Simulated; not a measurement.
# Mn4Hg4I4S4, PBEsol: a self-consistent calculation at fixed positions

Program: an electronic-structure code (development build), plane waves with its own PAW datasets. The cell is a known structure type with other elements put in, then strained and with its atoms displaced. It was generated, and needn't be a real material.

## Input

Lengths are in Å, energies in eV and positions fractional. Keys for the starting density, mixing and convergence are left out.

```yaml
crystal:
  lattice:
    - [9.550779, 0.082858, -0.126791]
    - [0.037909, 4.545859, -0.060435]
    - [-0.122924, -0.128064, 9.319947]
  atoms:
    - { symbol: Mn, position: [0.050545, 0.010282, 0.20925] }
    - { symbol: Mn, position: [0.429255, 0.969325, 0.220739] }
    - { symbol: Mn, position: [0.614586, 0.025578, 0.812615] }
    - { symbol: Mn, position: [0.905189, 0.055987, 0.803447] }
    - { symbol: Hg, position: [0.002097, 0.448585, 0.495605] }
    - { symbol: Hg, position: [0.501823, 0.503767, 0.505577] }
    - { symbol: I, position: [0.273193, 0.972866, 0.479429] }
    - { symbol: I, position: [0.744113, 0.959407, 0.53009] }
    - { symbol: I, position: [0.260399, 0.990744, 0.979972] }
    - { symbol: I, position: [0.738762, 0.040158, 0.023202] }
    - { symbol: Hg, position: [0.252213, 0.531958, 0.790978] }
    - { symbol: Hg, position: [0.718616, 0.497046, 0.245674] }
    - { symbol: S, position: [0.006285, 0.517395, 0.721771] }
    - { symbol: S, position: [0.492444, 0.488131, 0.724997] }
    - { symbol: S, position: [0.51903, 0.471359, 0.269143] }
    - { symbol: S, position: [0.975337, 0.485573, 0.275345] }
kpoints:
  mp_grid: { grid: [2, 4, 2], shift: [0.5, 0.0, 0.5] }
magnetization:
  spin_polarized: false
scf:
  occupations: { method: gaussian, width: 0.0156 }
  lower_state_search: "off"
hamiltonian:
  pseudopotentials: { kind: paw }
  xc: pbesol
basis:
  ecutwfc: 420
```

## Result

- Free energy: -103400.4417 eV per cell, -6462.5276 eV per atom (its zero depends on the PAW datasets)
- Energy extrapolated to zero smearing: -103400.4381 eV per cell
- Valence electrons: 232
- k-points at the start of the run: 8
- Spin: not polarised

Electrons near each atom are the smooth valence density's integral over a sphere (radii in Å: Mn 1.40, Hg 1.40, I 1.40, S 1.32). The spheres may overlap, only waves up to 11 Å⁻¹ are summed, and the values aren't ionic charges.

| Atom | Electrons |
|---|---|
| Mn 1 | 14.05 |
| Mn 2 | 14.16 |
| Mn 3 | 14.40 |
| Mn 4 | 14.10 |
| Hg 5 | 19.16 |
| Hg 6 | 19.13 |
| I 7 | 15.08 |
| I 8 | 15.09 |
| I 9 | 15.10 |
| I 10 | 15.27 |
| Hg 11 | 18.74 |
| Hg 12 | 19.16 |
| S 13 | 5.63 |
| S 14 | 5.75 |
| S 15 | 6.34 |
| S 16 | 5.78 |

Long-wave Fourier components of the smooth valence density, as its integral over the cell times exp(-iG·r), in electrons:

| h k l | d, Å | Re | Im |
|---|---|---|---|
| 1 0 0 | 9.547 | -7.32 | 7.66 |
| 0 0 1 | 9.315 | -19.2 | -1.02 |
| 1 0 -1 | 6.756 | -9.24 | -3.51 |
| 1 0 1 | 6.582 | 11.3 | 2.77 |
| 2 0 0 | 4.774 | -10.5 | -1.94 |
| 0 0 2 | 4.657 | -4.70 | 10.5 |
| 0 1 0 | 4.544 | 21.5 | -4.53 |
| 2 0 -1 | 4.294 | -28.9 | 9.19 |
| 1 0 -2 | 4.230 | -10.7 | -5.65 |
| 2 0 1 | 4.204 | -34.9 | -15.6 |
| 1 0 2 | 4.144 | 7.07 | -5.74 |
| 1 1 0 | 4.130 | 11.8 | -4.95 |
| 0 1 -1 | 4.128 | 39.7 | -3.65 |
| 1 -1 0 | 4.077 | -9.35 | 13.5 |

This state isn't known to be the ground state.
